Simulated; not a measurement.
# F6KHfCs2, PBE: a self-consistent calculation at fixed positions

Program: an electronic-structure code (development build), plane waves with its own PAW datasets. The cell is a known structure type with other elements put in, then strained and with its atoms displaced. It was generated, and needn't be a real material.

## Input

Lengths are in Å, energies in eV and positions fractional. Keys for the starting density, mixing and convergence are left out.

```yaml
crystal:
  lattice:
    - [-0.133939, 4.762157, 4.809788]
    - [4.479107, -0.051547, 4.727396]
    - [4.495789, 4.696447, -0.068229]
  atoms:
    - { symbol: F, position: [0.816194, 0.218149, 0.214308] }
    - { symbol: F, position: [0.231966, 0.800799, 0.219135] }
    - { symbol: F, position: [0.249347, 0.743485, 0.750817] }
    - { symbol: F, position: [0.764203, 0.237184, 0.720438] }
    - { symbol: F, position: [0.186889, 0.227573, 0.811085] }
    - { symbol: F, position: [0.726763, 0.796069, 0.198519] }
    - { symbol: K, position: [0.47564, 0.497222, 0.50793] }
    - { symbol: Hf, position: [0.028161, 0.947505, 0.012935] }
    - { symbol: Cs, position: [0.243782, 0.265957, 0.251436] }
    - { symbol: Cs, position: [0.758369, 0.744731, 0.779284] }
kpoints:
  mp_grid: { grid: [3, 4, 4], shift: [0.0, 0.5, 0.0] }
magnetization:
  spin_polarized: false
scf:
  occupations: { method: fermi_dirac }
  lower_state_search: "off"
hamiltonian:
  pseudopotentials: { kind: paw }
  xc: pbe
basis:
  ecutwfc: 420
```

## Result

- Free energy: -33462.7157 eV per cell, -3346.2716 eV per atom (its zero depends on the PAW datasets)
- Energy extrapolated to zero smearing: -33462.6172 eV per cell
- Valence electrons: 95
- k-points at the start of the run: 24
- Spin: not polarised

Electrons near each atom are the smooth valence density's integral over a sphere (radii in Å: F 0.96, K 1.40, Hf 1.40, Cs 1.40). The spheres may overlap, only waves up to 11 Å⁻¹ are summed, and the values aren't ionic charges.

| Atom | Electrons |
|---|---|
| F 1 | 6.69 |
| F 2 | 6.74 |
| F 3 | 6.72 |
| F 4 | 6.66 |
| F 5 | 6.70 |
| F 6 | 6.68 |
| K 7 | 7.97 |
| Hf 8 | 24.01 |
| Cs 9 | 6.69 |
| Cs 10 | 6.70 |

Long-wave Fourier components of the smooth valence density, as its integral over the cell times exp(-iG·r), in electrons:

| h k l | d, Å | Re | Im |
|---|---|---|---|
| 1 0 0 | 5.538 | 21.1 | -5.00 |
| 0 0 1 | 5.433 | 22.1 | -1.49 |
| 0 1 0 | 5.409 | 19.4 | 6.57 |
| 1 1 1 | 5.327 | 12.5 | 0.79 |
| 1 1 0 | 4.801 | 30.4 | 0.02 |
| 1 0 1 | 4.754 | 28.9 | -4.49 |
| 0 1 1 | 4.552 | 29.5 | 3.06 |
| 2 1 1 | 3.382 | 20.3 | -9.64 |
| 0 1 -1 | 3.374 | 20.6 | 12.3 |
| 1 0 -1 | 3.357 | 22.3 | -1.69 |
| 1 -1 0 | 3.330 | 18.0 | -1.96 |
| 1 2 1 | 3.251 | 17.3 | 3.60 |
| 1 1 2 | 3.247 | 18.6 | -4.56 |
| 2 1 0 | 2.913 | 11.4 | -5.19 |

This state isn't known to be the ground state.
